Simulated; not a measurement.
# TeCl2, PBE: a self-consistent calculation at fixed positions

Program: an electronic-structure code (development build), plane waves with its own PAW datasets. The system is an isolated atom, molecule or cluster in a periodic box.

## Input

Lengths are in Å, energies in eV and positions fractional. Keys for the starting density, mixing and convergence are left out.

```yaml
crystal:
  lattice:
    - [10.90419, 0.0, 0.0]
    - [0.0, 10.90419, 0.0]
    - [0.0, 0.0, 10.90419]
  atoms:
    - { symbol: Te, position: [0.5, 0.5, 0.5] }
    - { symbol: Cl, position: [0.666852483, 0.5, 0.61575066] }
    - { symbol: Cl, position: [0.333147517, 0.5, 0.61575066] }
kpoints:
  mp_grid: { grid: [1, 1, 1], shift: [0.0, 0.0, 0.0] }
magnetization:
  spin_polarized: false
scf:
  occupations: { method: fermi_dirac }
  lower_state_search: "off"
hamiltonian:
  pseudopotentials: { kind: paw }
  xc: pbe
basis:
  ecutwfc: 420
```

## Result

- Free energy: -9139.2785 eV per cell, -3046.4262 eV per atom (its zero depends on the PAW datasets)
- Energy extrapolated to zero smearing: -9139.2784 eV per cell
- Valence electrons: 30
- k-points at the start of the run: 1
- Spin: not polarised

Electrons near each atom are the smooth valence density's integral over a sphere (radii in Å: Te 1.40, Cl 1.28). The spheres may overlap, only waves up to 11 Å⁻¹ are summed, and the values aren't ionic charges.

| Atom | Electrons |
|---|---|
| Te 1 | 14.27 |
| Cl 2 | 6.28 |
| Cl 3 | 6.28 |

Long-wave Fourier components of the smooth valence density, as its integral over the cell times exp(-iG·r), in electrons:

| h k l | d, Å | Re | Im |
|---|---|---|---|
| 0 0 1 | 10.904 | -25.1 | 8.91 |
| 0 1 0 | 10.904 | -28.4 | 0.00 |
| 1 0 0 | 10.904 | -21.8 | 0.00 |
| 0 1 1 | 7.710 | 23.8 | -8.42 |
| 0 1 -1 | 7.710 | 23.8 | 8.42 |
| 1 0 1 | 7.710 | 19.1 | -4.22 |
| 1 0 -1 | 7.710 | 19.1 | 4.22 |
| 1 1 0 | 7.710 | 20.7 | 0.00 |
| 1 -1 0 | 7.710 | 20.7 | 0.00 |
| 1 1 1 | 6.295 | -18.2 | 4.00 |
| 1 1 -1 | 6.295 | -18.2 | -4.00 |
| 1 -1 1 | 6.295 | -18.2 | 4.00 |
| 1 -1 -1 | 6.295 | -18.2 | -4.00 |
| 0 0 2 | 5.452 | 14.6 | -11.2 |

This state isn't known to be the ground state.
